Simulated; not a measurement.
# Co2F6, a composed functional: a self-consistent calculation at fixed positions

Program: an electronic-structure code (development build), plane waves with its own PAW datasets. The cell is a known structure type with other elements put in, then strained and with its atoms displaced. It was generated, and needn't be a real material.

## Input

Lengths are in Å, energies in eV and positions fractional. Keys for the starting density, mixing and convergence are left out.

```yaml
crystal:
  lattice:
    - [2.246626, -1.634162, -4.063843]
    - [-0.024233, 2.773434, -4.071007]
    - [3.194009, 1.611755, 4.080821]
  atoms:
    - { symbol: Co, position: [0.023332, 0.994494, 0.99754] }
    - { symbol: Co, position: [0.493983, 0.452064, 0.449472] }
    - { symbol: F, position: [0.928272, 0.573564, 0.750898] }
    - { symbol: F, position: [0.25723, 0.915695, 0.749393] }
    - { symbol: F, position: [0.581563, 0.244383, 0.760986] }
    - { symbol: F, position: [0.083675, 0.415576, 0.248678] }
    - { symbol: F, position: [0.741107, 0.071756, 0.213961] }
    - { symbol: F, position: [0.432272, 0.728427, 0.231028] }
kpoints:
  mp_grid: { grid: [5, 5, 4], shift: [0.5, 0.5, 0.0] }
magnetization:
  spin_polarized: false
scf:
  occupations: { method: fermi_dirac }
  lower_state_search: "off"
hamiltonian:
  pseudopotentials: { kind: paw }
  xc: { exchange: { slater: 0.37, b88: 0.63 }, correlation: pbe }
basis:
  ecutwfc: 420
```

## Result

- Free energy: -14990.1683 eV per cell, -1873.7710 eV per atom (its zero depends on the PAW datasets)
- Energy extrapolated to zero smearing: -14990.0590 eV per cell
- Valence electrons: 76
- k-points at the start of the run: 51
- Spin: not polarised

Electrons near each atom are the smooth valence density's integral over a sphere (radii in Å: Co 1.39, F 0.96). The spheres may overlap, only waves up to 11 Å⁻¹ are summed, and the values aren't ionic charges.

| Atom | Electrons |
|---|---|
| Co 1 | 16.66 |
| Co 2 | 16.55 |
| F 3 | 6.57 |
| F 4 | 6.57 |
| F 5 | 6.56 |
| F 6 | 6.62 |
| F 7 | 6.62 |
| F 8 | 6.59 |

Long-wave Fourier components of the smooth valence density, as the integral over the cell of the density times exp(-iG·r), in electrons:

| h k l | d, Å | Re | Im |
|---|---|---|---|
| 0 0 1 | 4.618 | 3.39 | -3.99 |
| 1 0 0 | 4.097 | -0.88 | -2.48 |
| 0 1 0 | 4.085 | 0.04 | -3.61 |
| 1 1 -1 | 4.071 | 0.65 | -1.12 |
| 0 1 -1 | 3.657 | 27.1 | -0.98 |
| 1 0 -1 | 3.635 | 24.2 | -5.09 |
| 1 1 0 | 3.620 | 24.8 | 3.46 |
| 1 0 1 | 2.699 | 22.3 | 4.04 |
| 1 1 -2 | 2.690 | 23.3 | -3.97 |
| 0 1 1 | 2.683 | 22.4 | 7.69 |
| 1 -1 0 | 2.479 | 7.67 | -3.84 |
| 1 2 -1 | 2.463 | 7.88 | 2.07 |
| 2 1 -1 | 2.461 | 6.79 | -1.71 |
| 0 1 -2 | 2.335 | 0.62 | 5.10 |

This state isn't known to be the ground state. Spin polarisation was switched off, and a magnetic state may lie much lower.
